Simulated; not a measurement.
# Ru2As4, a composed functional: a self-consistent calculation at fixed positions

Program: an electronic-structure code (development build), plane waves with its own PAW datasets. The cell is a known structure type with other elements put in, at an estimated volume. It was generated, and needn't be a real material.

## Input

Lengths are in Å, energies in eV and positions fractional. Keys for the starting density, mixing and convergence are left out.

```yaml
crystal:
  lattice:
    - [5.385743, 0.0, 0.0]
    - [0.0, 6.151577, 0.0]
    - [0.0, 0.0, 2.982936]
  atoms:
    - { symbol: Ru, position: [0.0, 0.0, 0.0], spin: 2.0 }
    - { symbol: Ru, position: [0.5, 0.5, 0.5], spin: 2.0 }
    - { symbol: As, position: [0.17067, 0.36607, 0.0] }
    - { symbol: As, position: [0.82933, 0.63393, 0.0] }
    - { symbol: As, position: [0.67067, 0.13393, 0.5] }
    - { symbol: As, position: [0.32933, 0.86607, 0.5] }
kpoints:
  mp_grid: { grid: [2, 2, 4], shift: [0, 0, 0] }
magnetization:
  spin_polarized: true
scf:
  occupations: { method: gaussian, width: 0.0244 }
hamiltonian:
  pseudopotentials: { kind: paw }
  xc:
    exchange: pbe
    correlation: pbe
    exx: { coeff: 0.289, omega: 0.176 }
basis:
  ecutwfc: 420
```

## Result

The hybrid ran on the mesh above. Its free energy and density were then corrected to a 4×3×6 mesh, by adding the change that a PBE run showed between the two meshes.

- Free energy: -31194.6720 eV per cell, -5199.1120 eV per atom (its zero depends on the PAW datasets)
- Valence electrons: 92
- k-points at the start of the run: 12
- Spin: collinear, with every site's spin moment under 0.01 μB

Electrons near each atom are the smooth valence density's integral over a sphere (radii in Å: Ru 1.40, As 1.40). The spheres may overlap, only waves up to 11 Å⁻¹ are summed, and the values aren't ionic charges.

| Atom | Electrons |
|---|---|
| Ru 1 | 15.55 |
| Ru 2 | 15.55 |
| As 3 | 14.31 |
| As 4 | 14.31 |
| As 5 | 14.31 |
| As 6 | 14.31 |

Long-wave Fourier components of the smooth valence density, as its integral over the cell times exp(-iG·r), in electrons:

| h k l | d, Å | Re | Im |
|---|---|---|---|
| 1 1 0 | 4.052 | 9.03 | 0.00 |
| 1 -1 0 | 4.052 | 9.03 | 0.00 |
| 0 2 0 | 3.076 | 15.1 | 0.00 |
| 2 0 0 | 2.693 | -2.90 | 0.00 |
| 0 1 1 | 2.684 | -7.39 | 0.00 |
| 0 1 -1 | 2.684 | -7.39 | 0.00 |
| 1 2 0 | 2.671 | 32.0 | 0.00 |
| 1 -2 0 | 2.671 | -32.0 | 0.00 |
| 1 0 1 | 2.609 | 34.3 | 0.00 |
| 1 0 -1 | 2.609 | 34.3 | 0.00 |
| 2 1 0 | 2.467 | -21.7 | 0.00 |
| 2 -1 0 | 2.467 | 21.7 | 0.00 |
| 1 1 1 | 2.402 | -22.2 | 0.00 |
| 1 1 -1 | 2.402 | -22.2 | 0.00 |

This state isn't known to be the ground state.
